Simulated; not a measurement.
# RbCd4Sb3, a composed functional: a self-consistent calculation at fixed positions

Program: an electronic-structure code (development build), plane waves with its own PAW datasets. The cell is a known structure type with other elements put in, at an estimated volume. It was generated, and needn't be a real material.

## Input

Lengths are in Å, energies in eV and positions fractional. Keys for the starting density, mixing and convergence are left out.

```yaml
crystal:
  lattice:
    - [4.600116, 0.0, 0.0]
    - [-2.300058, 3.983821, 0.0]
    - [-2.300058, 1.32794, 12.659088]
  atoms:
    - { symbol: Rb, position: [0.5, 0.5, 0.5] }
    - { symbol: Cd, position: [0.08647, 0.91353, 0.25941] }
    - { symbol: Cd, position: [0.91353, 0.08647, 0.74059] }
    - { symbol: Cd, position: [0.30242, 0.69758, 0.90726] }
    - { symbol: Cd, position: [0.69758, 0.30242, 0.09274] }
    - { symbol: Sb, position: [0.231, 0.769, 0.693] }
    - { symbol: Sb, position: [0.769, 0.231, 0.307] }
    - { symbol: Sb, position: [0.0, 0.0, 0.0] }
kpoints:
  mp_grid: { grid: [3, 3, 1], shift: [0, 0, 0] }
magnetization:
  spin_polarized: false
scf:
  occupations: { method: fermi_dirac }
hamiltonian:
  pseudopotentials: { kind: paw }
  xc: { preset: r2scan0, exx: 0.176 }
basis:
  ecutwfc: 500
```

## Result

The hybrid ran on the mesh above. Its free energy and density were then corrected to a 5×5×2 mesh, by adding the change that an r2SCAN run showed between the two meshes.

- Free energy: -55849.0396 eV per cell, -6981.1299 eV per atom (its zero depends on the PAW datasets)
- Valence electrons: 134
- k-points at the start of the run: 4
- Spin: not polarised

Electrons near each atom are the smooth valence density's integral over a sphere (radii in Å: Rb 1.40, Cd 1.40, Sb 1.40). The spheres may overlap, only waves up to 11 Å⁻¹ are summed, and the values aren't ionic charges.

| Atom | Electrons |
|---|---|
| Rb 1 | 7.48 |
| Cd 2 | 18.83 |
| Cd 3 | 18.83 |
| Cd 4 | 18.73 |
| Cd 5 | 18.73 |
| Sb 6 | 13.32 |
| Sb 7 | 13.32 |
| Sb 8 | 13.25 |

Long-wave Fourier components of the smooth valence density, as its integral over the cell times exp(-iG·r), in electrons:

| h k l | d, Å | Re | Im |
|---|---|---|---|
| 0 0 1 | 12.659 | 26.0 | 0.00 |
| 0 0 2 | 6.330 | -21.2 | 0.00 |
| 0 0 3 | 4.220 | 25.4 | 0.00 |
| 0 1 0 | 3.962 | 24.6 | 0.00 |
| 1 -1 -1 | 3.962 | 24.6 | 0.00 |
| 1 0 0 | 3.962 | 24.6 | 0.00 |
| 0 1 1 | 3.899 | -14.8 | 0.00 |
| 1 -1 0 | 3.899 | -14.8 | 0.00 |
| 1 0 -1 | 3.899 | -14.8 | 0.00 |
| 0 1 -1 | 3.674 | 24.4 | 0.00 |
| 1 -1 -2 | 3.674 | 24.4 | 0.00 |
| 1 0 1 | 3.674 | 24.4 | 0.00 |
| 0 1 2 | 3.528 | -40.0 | 0.00 |
| 1 -1 1 | 3.528 | -40.0 | 0.00 |

This state isn't known to be the ground state.
